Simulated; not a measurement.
# ClAlO2, a composed functional: a self-consistent calculation at fixed positions

Program: an electronic-structure code (development build), plane waves with its own PAW datasets. The cell is a known structure type with other elements put in, at an estimated volume. It was generated, and needn't be a real material.

## Input

Lengths are in Å, energies in eV and positions fractional. Keys for the starting density, mixing and convergence are left out.

```yaml
crystal:
  lattice:
    - [1.498589, 2.595631, 0.0]
    - [-1.498589, 2.595631, 0.0]
    - [0.0, -1.73042, 5.531746]
  atoms:
    - { symbol: Cl, position: [0.0, 0.0, 0.0] }
    - { symbol: Al, position: [0.5, 0.5, 0.5] }
    - { symbol: O, position: [0.228, 0.228, 0.684] }
    - { symbol: O, position: [0.772, 0.772, 0.316] }
kpoints:
  mp_grid: { grid: [5, 5, 2], shift: [0, 0, 0] }
magnetization:
  spin_polarized: false
scf:
  occupations: { method: fermi_dirac }
hamiltonian:
  pseudopotentials: { kind: paw }
  xc:
    exchange: pbe
    correlation: pbe
    exx: [{ coeff: 0.367, omega: 0.903 }, { coeff: 0.102 }]
basis:
  ecutwfc: 420
```

## Result

The hybrid ran on the mesh above. Its free energy and density were then corrected to a 7×7×3 mesh, by adding the change that a PBE run showed between the two meshes.

- Free energy: -2749.7978 eV per cell, -687.4494 eV per atom (its zero depends on the PAW datasets)
- Valence electrons: 22
- k-points at the start of the run: 18
- Spin: not polarised

Electrons near each atom are the smooth valence density's integral over a sphere (radii in Å: Cl 1.28, Al 1.40, O 0.95). The spheres may overlap, only waves up to 11 Å⁻¹ are summed, and the values aren't ionic charges.

| Atom | Electrons |
|---|---|
| Cl 1 | 5.92 |
| Al 2 | 2.95 |
| O 3 | 5.69 |
| O 4 | 5.69 |

Long-wave Fourier components of the smooth valence density, as its integral over the cell times exp(-iG·r), in electrons:

| h k l | d, Å | Re | Im |
|---|---|---|---|
| 0 0 1 | 5.532 | -0.55 | 0.00 |
| 0 0 2 | 2.766 | -2.25 | 0.00 |
| 0 1 0 | 2.564 | 3.53 | 0.00 |
| 1 1 -1 | 2.564 | 3.52 | 0.00 |
| 1 0 0 | 2.564 | 3.53 | 0.00 |
| 1 1 0 | 2.477 | -4.97 | 0.00 |
| 0 1 -1 | 2.477 | -4.96 | 0.00 |
| 1 0 -1 | 2.477 | -4.96 | 0.00 |
| 1 1 -2 | 2.200 | 7.56 | 0.00 |
| 0 1 1 | 2.200 | 7.58 | 0.00 |
| 1 0 1 | 2.200 | 7.58 | 0.00 |
| 1 1 1 | 2.045 | 5.57 | 0.00 |
| 0 1 -2 | 2.045 | 5.56 | 0.00 |
| 1 0 -2 | 2.045 | 5.56 | 0.00 |

This state isn't known to be the ground state.
